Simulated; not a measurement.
# Te12, r2SCAN: a self-consistent calculation at fixed positions

Program: an electronic-structure code (development build), plane waves with its own PAW datasets. The cell is a known structure type with other elements put in, then strained and with its atoms displaced. It was generated, and needn't be a real material.

## Input

Lengths are in Å, energies in eV and positions fractional. Keys for the starting density, mixing and convergence are left out.

```yaml
crystal:
  lattice:
    - [3.881927, 6.626613, 0.00259]
    - [3.874777, -6.62242, -0.003678]
    - [3.640931, -0.001828, -8.019627]
  atoms:
    - { symbol: Te, position: [0.490978, 0.920383, 0.877552] }
    - { symbol: Te, position: [0.92432, 0.50014, 0.371212] }
    - { symbol: Te, position: [0.834357, 0.058844, 0.534351] }
    - { symbol: Te, position: [0.072486, 0.81099, 0.054612] }
    - { symbol: Te, position: [0.136624, 0.269011, 0.90663] }
    - { symbol: Te, position: [0.286478, 0.161764, 0.403863] }
    - { symbol: Te, position: [0.596011, 0.788847, 0.405278] }
    - { symbol: Te, position: [0.809237, 0.60557, 0.915736] }
    - { symbol: Te, position: [0.738096, 0.225232, 0.046239] }
    - { symbol: Te, position: [0.222609, 0.767724, 0.50614] }
    - { symbol: Te, position: [0.508978, 0.426201, 0.585392] }
    - { symbol: Te, position: [0.414536, 0.513758, 0.106295] }
kpoints:
  mp_grid: { grid: [3, 3, 3], shift: [0.5, 0.0, 0.5] }
magnetization:
  spin_polarized: false
scf:
  occupations: { method: fermi_dirac }
  lower_state_search: "off"
hamiltonian:
  pseudopotentials: { kind: paw }
  xc: r2scan
basis:
  ecutwfc: 500
```

## Result

- Free energy: -83930.5433 eV per cell, -6994.2119 eV per atom (its zero depends on the PAW datasets)
- Energy extrapolated to zero smearing: -83930.3717 eV per cell
- Valence electrons: 192
- k-points at the start of the run: 14
- Spin: not polarised

Electrons near each atom are the smooth valence density's integral over a sphere (radii in Å: Te 1.40). The spheres may overlap, only waves up to 11 Å⁻¹ are summed, and the values aren't ionic charges.

| Atom | Electrons |
|---|---|
| Te 1 | 14.02 |
| Te 2 | 14.05 |
| Te 3 | 14.08 |
| Te 4 | 14.14 |
| Te 5 | 14.01 |
| Te 6 | 14.09 |
| Te 7 | 14.20 |
| Te 8 | 14.16 |
| Te 9 | 14.09 |
| Te 10 | 14.11 |
| Te 11 | 14.13 |
| Te 12 | 14.03 |

Long-wave Fourier components of the smooth valence density, as its integral over the cell times exp(-iG·r), in electrons:

| h k l | d, Å | Re | Im |
|---|---|---|---|
| 0 0 1 | 8.019 | -1.11 | -8.38 |
| 1 -1 0 | 6.625 | 0.50 | -1.84 |
| 1 0 0 | 6.236 | -6.87 | 1.93 |
| 0 1 0 | 6.229 | -7.97 | 5.84 |
| 1 0 1 | 6.122 | 5.72 | 0.40 |
| 0 1 1 | 6.119 | -4.27 | 4.31 |
| 1 -1 -1 | 5.110 | -1.14 | -7.86 |
| 1 -1 1 | 5.105 | -9.92 | -3.20 |
| 1 0 -1 | 4.231 | 11.3 | 8.53 |
| 0 1 -1 | 4.228 | -11.1 | -11.3 |
| 0 1 2 | 4.126 | 1.25 | 13.8 |
| 1 0 2 | 4.126 | 6.31 | 11.7 |
| 0 0 2 | 4.010 | 66.6 | 24.4 |
| 1 1 1 | 3.877 | 0.33 | -3.09 |

This state isn't known to be the ground state.
